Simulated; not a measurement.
# Nd2Ni2Mg10, PBE: a self-consistent calculation at fixed positions

Program: an electronic-structure code (development build), plane waves with its own PAW datasets. The cell matches entry 4338358 of the Crystallography Open Database, at 1.029 times its volume per atom.

## Input

Lengths are in Å, energies in eV and positions fractional. Keys for the starting density, mixing and convergence are left out.

```yaml
crystal:
  lattice:
    - [2.26158538, 5.0395608, 0.0]
    - [2.26158538, -5.0395608, 0.0]
    - [0.0, 0.0, -13.91855137]
  atoms:
    - { symbol: Nd, position: [0.60948, 0.39052, 0.75], spin: 3.0 }
    - { symbol: Nd, position: [0.39052, 0.60948, 0.25], spin: -3.0 }
    - { symbol: Ni, position: [0.3254, 0.6746, 0.75], spin: 2.0 }
    - { symbol: Ni, position: [0.6746, 0.3254, 0.25], spin: -2.0 }
    - { symbol: Mg, position: [0.9031, 0.0969, 0.8586] }
    - { symbol: Mg, position: [0.0969, 0.9031, 0.3586] }
    - { symbol: Mg, position: [0.0969, 0.9031, 0.1414] }
    - { symbol: Mg, position: [0.9031, 0.0969, 0.6414] }
    - { symbol: Mg, position: [0.2067, 0.7933, 0.92338] }
    - { symbol: Mg, position: [0.7933, 0.2067, 0.42338] }
    - { symbol: Mg, position: [0.7933, 0.2067, 0.07662] }
    - { symbol: Mg, position: [0.2067, 0.7933, 0.57662] }
    - { symbol: Mg, position: [0.5, 0.5, 0.0] }
    - { symbol: Mg, position: [0.5, 0.5, 0.5] }
kpoints:
  mp_grid: { grid: [4, 4, 2], shift: [0.0, 0.0, 0.0] }
magnetization:
  spin_polarized: true
scf:
  occupations: { method: fermi_dirac, width: 0.0952 }
hamiltonian:
  pseudopotentials: { kind: paw }
  xc: pbe
basis:
  ecutwfc: 420
```

## Result

- Free energy: -45581.3893 eV per cell, -3255.8135 eV per atom (its zero depends on the PAW datasets)
- Energy extrapolated to zero smearing: -45581.1857 eV per cell
- Valence electrons: 164
- k-points at the start of the run: 20 (the crystal's symmetry wasn't imposed)
- Spin: collinear
- Total spin moment of the cell: about 0.0 μB

Electrons near each atom are the smooth valence density's integral over a sphere (radii in Å: Nd 1.40, Ni 1.38, Mg 1.40). The spheres may overlap, only waves up to 11 Å⁻¹ are summed, and the values aren't ionic charges. The spin moments are the program's own, from other spheres that don't overlap.

| Atom | Electrons | Spin moment, μB |
|---|---|---|
| Nd 1 | 11.56 | 3.31 |
| Nd 2 | 11.56 | -3.31 |
| Ni 3 | 17.45 | -0.08 |
| Ni 4 | 17.45 | 0.08 |
| Mg 5 | 8.94 | 0.01 |
| Mg 6 | 8.94 | -0.01 |
| Mg 7 | 8.94 | -0.01 |
| Mg 8 | 8.94 | 0.01 |
| Mg 9 | 8.93 | 0.00 |
| Mg 10 | 8.93 | 0.00 |
| Mg 11 | 8.93 | 0.00 |
| Mg 12 | 8.93 | 0.00 |
| Mg 13 | 8.87 | 0.00 |
| Mg 14 | 8.87 | 0.00 |

Long-wave Fourier components of the smooth valence density, as its integral over the cell times exp(-iG·r), in electrons:

| h k l | d, Å | Re | Im |
|---|---|---|---|
| 0 0 2 | 6.959 | -26.1 | 0.00 |
| 1 -1 0 | 5.040 | -15.3 | 0.00 |
| 1 -1 1 | 4.739 | -23.0 | 0.00 |
| 1 -1 -1 | 4.739 | 23.0 | 0.00 |
| 0 1 0 | 4.127 | -8.97 | 0.00 |
| 1 0 0 | 4.127 | -8.97 | 0.00 |
| 1 -1 2 | 4.082 | 12.6 | 0.00 |
| 1 -1 -2 | 4.082 | 12.6 | 0.00 |
| 0 1 1 | 3.956 | -16.2 | 0.00 |
| 0 1 -1 | 3.956 | 16.2 | 0.00 |
| 1 0 1 | 3.956 | 16.2 | 0.00 |
| 1 0 -1 | 3.956 | -16.2 | 0.00 |
| 0 1 2 | 3.550 | 9.92 | 0.00 |
| 0 1 -2 | 3.550 | 9.91 | 0.00 |

This state isn't known to be the ground state. An open f shell has many self-consistent states, and a run often ends in a higher one.
